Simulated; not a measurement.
# MoO6CoSr2, a composed functional: a self-consistent calculation at fixed positions

Program: an electronic-structure code (development build), plane waves with its own PAW datasets. The cell is a slab in vacuum. It was generated, and needn't be a real material.

## Input

Lengths are in Å, energies in eV and positions fractional. Keys for the starting density, mixing and convergence are left out.

```yaml
crystal:
  lattice:
    - [5.592204, 0.0, 0.0]
    - [0.02439, 8.003131, 0.0]
    - [0.0, 0.0, 18.6820074]
  atoms:
    - { symbol: Mo, position: [0.888511, 0.877425, 0.46402693] }
    - { symbol: O, position: [0.598616, 0.375541, 0.54501677] }
    - { symbol: O, position: [0.870529, 0.121584, 0.45498323] }
    - { symbol: O, position: [0.648007, 0.876259, 0.53471366] }
    - { symbol: O, position: [0.87923, 0.626307, 0.46491763] }
    - { symbol: O, position: [0.118734, 0.868703, 0.53239039] }
    - { symbol: O, position: [0.122495, 0.375314, 0.54208534] }
    - { symbol: Co, position: [0.854047, 0.386282, 0.46718871] }
    - { symbol: Sr, position: [0.375018, 0.131794, 0.46238639] }
    - { symbol: Sr, position: [0.379301, 0.637852, 0.45865539] }
kpoints:
  mp_grid: { grid: [3, 3, 1], shift: [0.5, 0.5, 0.0] }
magnetization:
  spin_polarized: false
scf:
  occupations: { method: gaussian, width: 0.0112 }
  lower_state_search: "off"
hamiltonian:
  pseudopotentials: { kind: paw }
  xc: { exchange: slater, correlation: lyp }
efield:
  axis: 3
  dipole_correction: true
basis:
  ecutwfc: 420
```

## Result

- Free energy: -19909.9651 eV per cell, -1990.9965 eV per atom (its zero depends on the PAW datasets)
- Energy extrapolated to zero smearing: -19909.9643 eV per cell
- Valence electrons: 87
- k-points at the start of the run: 5
- Spin: not polarised

Electrons near each atom are the smooth valence density's integral over a sphere (radii in Å: Mo 1.40, O 0.95, Co 1.39, Sr 1.40). The spheres may overlap, only waves up to 11 Å⁻¹ are summed, and the values aren't ionic charges.

| Atom | Electrons |
|---|---|
| Mo 1 | 13.30 |
| O 2 | 5.27 |
| O 3 | 5.53 |
| O 4 | 5.47 |
| O 5 | 5.54 |
| O 6 | 5.53 |
| O 7 | 5.27 |
| Co 8 | 16.57 |
| Sr 9 | 7.95 |
| Sr 10 | 7.95 |

Long-wave Fourier components of the smooth valence density, as the integral over the cell of the density times exp(-iG·r), in electrons:

| h k l | d, Å | Re | Im |
|---|---|---|---|
| 0 0 1 | 18.682 | -83.4 | -8.24 |
| 0 0 2 | 9.341 | 73.2 | 15.0 |
| 0 1 0 | 8.003 | -3.05 | -1.42 |
| 0 1 1 | 7.356 | 3.29 | 1.03 |
| 0 1 -1 | 7.356 | 2.71 | 1.70 |
| 0 0 3 | 6.227 | -58.5 | -19.6 |
| 0 1 2 | 6.077 | -3.15 | -0.76 |
| 0 1 -2 | 6.077 | -2.51 | -1.54 |
| 1 0 0 | 5.592 | 15.5 | 17.1 |
| 1 0 1 | 5.357 | -11.5 | -20.0 |
| 1 0 -1 | 5.357 | -18.6 | -13.2 |
| 0 1 3 | 4.915 | 2.45 | 0.69 |
| 0 1 -3 | 4.915 | 2.46 | 0.72 |
| 1 0 2 | 4.798 | 7.03 | 21.5 |

This state isn't known to be the ground state. Spin polarisation was switched off, and a magnetic state may lie much lower.
